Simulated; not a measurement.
# TbO4ClBi2, PBE: a self-consistent calculation at fixed positions

Program: an electronic-structure code (development build), plane waves with its own PAW datasets. The cell is a known structure type with other elements put in, then strained and with its atoms displaced. It was generated, and needn't be a real material.

## Input

Lengths are in Å, energies in eV and positions fractional. Keys for the starting density, mixing and convergence are left out.

```yaml
crystal:
  lattice:
    - [3.834966, -0.00817, 0.014285]
    - [-0.00817, 3.807148, -0.006137]
    - [0.033712, -0.014484, 9.075217]
  atoms:
    - { symbol: Tb, position: [0.998497, 0.962911, 0.005615] }
    - { symbol: O, position: [0.49197, 0.978645, 0.841853] }
    - { symbol: O, position: [0.007446, 0.491694, 0.848445] }
    - { symbol: O, position: [0.496094, 0.975238, 0.150935] }
    - { symbol: O, position: [0.012106, 0.47787, 0.16251] }
    - { symbol: Cl, position: [0.992103, 0.994992, 0.497968] }
    - { symbol: Bi, position: [0.481697, 0.467005, 0.721978] }
    - { symbol: Bi, position: [0.489836, 0.49651, 0.278944] }
kpoints:
  mp_grid: { grid: [5, 5, 2], shift: [0.0, 0.0, 0.0] }
magnetization:
  spin_polarized: false
scf:
  occupations: { method: fermi_dirac }
  lower_state_search: "off"
hamiltonian:
  pseudopotentials: { kind: paw }
  xc: pbe
basis:
  ecutwfc: 420
```

## Result

- Free energy: -38086.0233 eV per cell, -4760.7529 eV per atom (its zero depends on the PAW datasets)
- Energy extrapolated to zero smearing: -38085.6771 eV per cell
- Valence electrons: 80
- k-points at the start of the run: 26
- Spin: not polarised

Electrons near each atom are the smooth valence density's integral over a sphere (radii in Å: Tb 1.40, O 0.95, Cl 1.28, Bi 1.40). The spheres may overlap, only waves up to 11 Å⁻¹ are summed, and the values aren't ionic charges.

| Atom | Electrons |
|---|---|
| Tb 1 | 16.94 |
| O 2 | 5.70 |
| O 3 | 5.70 |
| O 4 | 5.71 |
| O 5 | 5.73 |
| Cl 6 | 6.19 |
| Bi 7 | 12.79 |
| Bi 8 | 12.80 |

Long-wave Fourier components of the smooth valence density, as its integral over the cell times exp(-iG·r), in electrons:

| h k l | d, Å | Re | Im |
|---|---|---|---|
| 0 0 1 | 9.075 | 19.3 | -0.75 |
| 0 0 2 | 4.537 | -8.33 | -0.66 |
| 1 0 0 | 3.835 | -0.95 | -2.36 |
| 0 1 0 | 3.807 | -1.21 | 1.59 |
| 1 0 1 | 3.542 | 12.4 | -1.16 |
| 1 0 -1 | 3.523 | 11.5 | 0.44 |
| 0 1 -1 | 3.515 | 10.3 | 3.57 |
| 0 1 1 | 3.507 | 13.2 | 3.51 |
| 0 0 3 | 3.025 | -1.56 | -1.12 |
| 1 0 2 | 2.940 | 28.8 | 1.47 |
| 0 1 -2 | 2.921 | 29.3 | 5.49 |
| 1 0 -2 | 2.918 | 28.8 | 2.27 |
| 0 1 2 | 2.912 | 28.2 | 3.00 |
| 1 -1 0 | 2.708 | 10.7 | -0.47 |

This state isn't known to be the ground state.
